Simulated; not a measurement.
# Ce2N2, LDA: a self-consistent calculation at fixed positions

Program: an electronic-structure code (development build), plane waves with its own PAW datasets. The cell is a known structure type with other elements put in, at an estimated volume. It was generated, and needn't be a real material.

## Input

Lengths are in Å, energies in eV and positions fractional. Keys for the starting density, mixing and convergence are left out.

```yaml
crystal:
  lattice:
    - [5.04534097, 2.52267048, 2.52267048]
    - [2.52267048, 5.04534097, 2.52267048]
    - [2.52267048, 2.52267048, 5.04534097]
  atoms:
    - { symbol: Ce, position: [0.0, 0.0, 0.0], spin: 1.0 }
    - { symbol: Ce, position: [0.5, 0.5, 0.5], spin: 1.0 }
    - { symbol: "N", position: [0.25, 0.25, 0.25] }
    - { symbol: "N", position: [0.75, 0.75, 0.75] }
kpoints:
  mp_grid: { grid: [6, 6, 6], shift: [0.5, 0.5, 0.5] }
magnetization:
  spin_polarized: true
scf:
  occupations: { method: fermi_dirac, width: 0.0379 }
hamiltonian:
  pseudopotentials: { kind: paw }
  xc: lda
basis:
  ecutwfc: 420
```

## Result

- Free energy: -13549.1762 eV per cell, -3387.2941 eV per atom (its zero depends on the PAW datasets)
- Energy extrapolated to zero smearing: -13549.1646 eV per cell
- Valence electrons: 34
- k-points at the start of the run: 28
- Spin: collinear, with every site's spin moment under 0.01 μB

Electrons near each atom are the smooth valence density's integral over a sphere (radii in Å: Ce 1.40, N 1.02). The spheres may overlap, only waves up to 11 Å⁻¹ are summed, and the values aren't ionic charges.

| Atom | Electrons |
|---|---|
| Ce 1 | 9.45 |
| Ce 2 | 9.45 |
| N 3 | 4.77 |
| N 4 | 4.77 |

Long-wave Fourier components of the smooth valence density, as its integral over the cell times exp(-iG·r), in electrons:

| h k l | d, Å | Re | Im |
|---|---|---|---|
| 0 1 1 | 2.913 | 1.92 | 0.00 |
| 1 0 1 | 2.913 | 1.92 | 0.00 |
| 1 1 0 | 2.913 | 1.92 | 0.00 |
| 2 2 2 | 2.913 | 1.92 | 0.00 |
| 1 2 1 | 2.523 | 12.2 | 0.00 |
| 1 1 2 | 2.523 | 12.2 | 0.00 |
| 2 1 1 | 2.523 | 12.2 | 0.00 |
| 0 1 -1 | 1.784 | 4.59 | 0.00 |
| 1 -1 0 | 1.784 | 4.59 | 0.00 |
| 1 0 -1 | 1.784 | 4.59 | 0.00 |
| 2 3 3 | 1.784 | 4.59 | 0.00 |
| 3 3 2 | 1.784 | 4.59 | 0.00 |
| 3 2 3 | 1.784 | 4.59 | 0.00 |
| 0 2 0 | 1.521 | -2.29 | 0.00 |

This state isn't known to be the ground state. An open f shell has many self-consistent states, and a run often ends in a higher one.
